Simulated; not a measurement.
# Cs2TeBr6, r2SCAN with spin-orbit coupling: a self-consistent calculation at fixed positions

Program: an electronic-structure code (development build), plane waves with its own PAW datasets. The cell is a known structure type with other elements put in, at an estimated volume. It was generated, and needn't be a real material.

## Input

Lengths are in Å, energies in eV and positions fractional. Keys for the starting density, mixing and convergence are left out.

```yaml
crystal:
  lattice:
    - [0.0, 5.47782, 5.47782]
    - [5.47782, 0.0, 5.47782]
    - [5.47782, 5.47782, 0.0]
  atoms:
    - { symbol: Cs, position: [0.25, 0.25, 0.25] }
    - { symbol: Cs, position: [0.75, 0.75, 0.75] }
    - { symbol: Te, position: [0.0, 0.0, 0.0] }
    - { symbol: Br, position: [0.76, 0.24, 0.24] }
    - { symbol: Br, position: [0.24, 0.76, 0.24] }
    - { symbol: Br, position: [0.24, 0.76, 0.76] }
    - { symbol: Br, position: [0.76, 0.24, 0.76] }
    - { symbol: Br, position: [0.24, 0.24, 0.76] }
    - { symbol: Br, position: [0.76, 0.76, 0.24] }
kpoints:
  mp_grid: { grid: [3, 3, 3], shift: [0.0, 0.0, 0.0] }
magnetization:
  noncollinear: true
  spin_orbit: true
scf:
  occupations: { method: fermi_dirac }
hamiltonian:
  pseudopotentials: { kind: paw_fr }
  xc: r2scan
basis:
  ecutwfc: 500
```

## Result

- Free energy: -35077.0856 eV per cell, -3897.4540 eV per atom (its zero depends on the PAW datasets)
- Energy extrapolated to zero smearing: -35077.0856 eV per cell
- Valence electrons: 76
- k-points at the start of the run: 4
- Spin: spinor wavefunctions, with every site's spin moment under 0.01 μB

Electrons near each atom are the smooth valence density's integral over a sphere (radii in Å: Cs 1.40, Te 1.40, Br 1.40). The spheres may overlap, only waves up to 11 Å⁻¹ are summed, and the values aren't ionic charges.

| Atom | Electrons |
|---|---|
| Cs 1 | 6.67 |
| Cs 2 | 6.67 |
| Te 3 | 13.94 |
| Br 4 | 6.11 |
| Br 5 | 6.11 |
| Br 6 | 6.11 |
| Br 7 | 6.11 |
| Br 8 | 6.11 |
| Br 9 | 6.11 |

Long-wave Fourier components of the smooth valence density, as its integral over the cell times exp(-iG·r), in electrons:

| h k l | d, Å | Re | Im |
|---|---|---|---|
| 0 0 1 | 6.325 | 15.8 | 0.00 |
| 0 1 0 | 6.325 | 15.8 | 0.00 |
| 1 0 0 | 6.325 | 15.8 | 0.00 |
| 1 1 1 | 6.325 | 15.8 | 0.00 |
| 0 1 1 | 5.478 | 11.6 | 0.00 |
| 1 0 1 | 5.478 | 11.6 | 0.00 |
| 1 1 0 | 5.478 | 11.6 | 0.00 |
| 0 1 -1 | 3.873 | 11.7 | 0.00 |
| 1 0 -1 | 3.873 | 11.7 | 0.00 |
| 1 1 2 | 3.873 | 11.7 | 0.00 |
| 1 2 1 | 3.873 | 11.7 | 0.00 |
| 1 -1 0 | 3.873 | 11.7 | 0.00 |
| 2 1 1 | 3.873 | 11.7 | 0.00 |
| 0 1 2 | 3.303 | 9.50 | 0.00 |

This state isn't known to be the ground state.
